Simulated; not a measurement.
# In2Ge4S8Cl2, r2SCAN: a self-consistent calculation at fixed positions

Program: an electronic-structure code (development build), plane waves with its own PAW datasets. The cell is a known structure type with other elements put in, at an estimated volume. It was generated, and needn't be a real material.

## Input

Lengths are in Å, energies in eV and positions fractional. Keys for the starting density, mixing and convergence are left out.

```yaml
crystal:
  lattice:
    - [0.0, 3.690621, 0.0]
    - [9.522127, -1.84531, 0.0]
    - [-4.399025, 1.84531, -9.737414]
  atoms:
    - { symbol: In, position: [0.16236, 0.88522, 0.5605] }
    - { symbol: In, position: [0.83764, 0.11478, 0.4395] }
    - { symbol: Ge, position: [0.45245, 0.68286, 0.77796] }
    - { symbol: Ge, position: [0.54755, 0.31714, 0.22204] }
    - { symbol: Ge, position: [0.79851, 0.69173, 0.09471] }
    - { symbol: Ge, position: [0.20149, 0.30827, 0.90529] }
    - { symbol: S, position: [0.18214, 0.49788, 0.1336] }
    - { symbol: S, position: [0.81786, 0.50212, 0.8664] }
    - { symbol: S, position: [0.40261, 0.82457, 0.01935] }
    - { symbol: S, position: [0.59739, 0.17543, 0.98065] }
    - { symbol: S, position: [0.03729, 0.85728, 0.7827] }
    - { symbol: S, position: [0.96271, 0.14272, 0.2173] }
    - { symbol: Cl, position: [0.60543, 0.68056, 0.4697] }
    - { symbol: Cl, position: [0.39457, 0.31944, 0.5303] }
    - { symbol: S, position: [0.28816, 0.92494, 0.34862] }
    - { symbol: S, position: [0.71184, 0.07506, 0.65138] }
kpoints:
  mp_grid: { grid: [5, 2, 2], shift: [0.0, 0.5, 0.5] }
magnetization:
  spin_polarized: false
scf:
  occupations: { method: fermi_dirac }
  lower_state_search: "off"
hamiltonian:
  pseudopotentials: { kind: paw }
  xc: r2scan
basis:
  ecutwfc: 500
```

## Result

- Free energy: -37854.2030 eV per cell, -2365.8877 eV per atom (its zero depends on the PAW datasets)
- Energy extrapolated to zero smearing: -37854.0876 eV per cell
- Valence electrons: 144
- k-points at the start of the run: 10
- Spin: not polarised

Electrons near each atom are the smooth valence density's integral over a sphere (radii in Å: In 1.40, Ge 1.40, S 1.32, Cl 1.28). The spheres may overlap, only waves up to 11 Å⁻¹ are summed, and the values aren't ionic charges.

| Atom | Electrons |
|---|---|
| In 1 | 11.60 |
| In 2 | 11.60 |
| Ge 3 | 12.71 |
| Ge 4 | 12.71 |
| Ge 5 | 12.66 |
| Ge 6 | 12.66 |
| S 7 | 5.21 |
| S 8 | 5.21 |
| S 9 | 5.25 |
| S 10 | 5.25 |
| S 11 | 5.30 |
| S 12 | 5.30 |
| Cl 13 | 6.26 |
| Cl 14 | 6.26 |
| S 15 | 5.46 |
| S 16 | 5.46 |

Long-wave Fourier components of the smooth valence density, as its integral over the cell times exp(-iG·r), in electrons:

| h k l | d, Å | Re | Im |
|---|---|---|---|
| 0 0 1 | 9.737 | 5.46 | 0.00 |
| 0 1 0 | 8.678 | 2.81 | 0.00 |
| 0 1 -1 | 8.427 | -10.9 | 0.00 |
| 0 1 1 | 5.458 | -39.7 | 0.00 |
| 0 1 -2 | 5.272 | -3.82 | 0.00 |
| 0 0 2 | 4.869 | 8.06 | 0.00 |
| 0 2 -1 | 4.758 | -13.3 | 0.00 |
| 0 2 0 | 4.339 | -29.4 | 0.00 |
| 0 2 -2 | 4.213 | -1.76 | 0.00 |
| 0 1 2 | 3.653 | 22.0 | 0.00 |
| 1 0 0 | 3.605 | -9.46 | 0.00 |
| 1 -1 1 | 3.605 | -9.46 | 0.00 |
| 0 1 -3 | 3.559 | -21.4 | 0.00 |
| 1 0 1 | 3.496 | 13.6 | 0.00 |

This state isn't known to be the ground state.
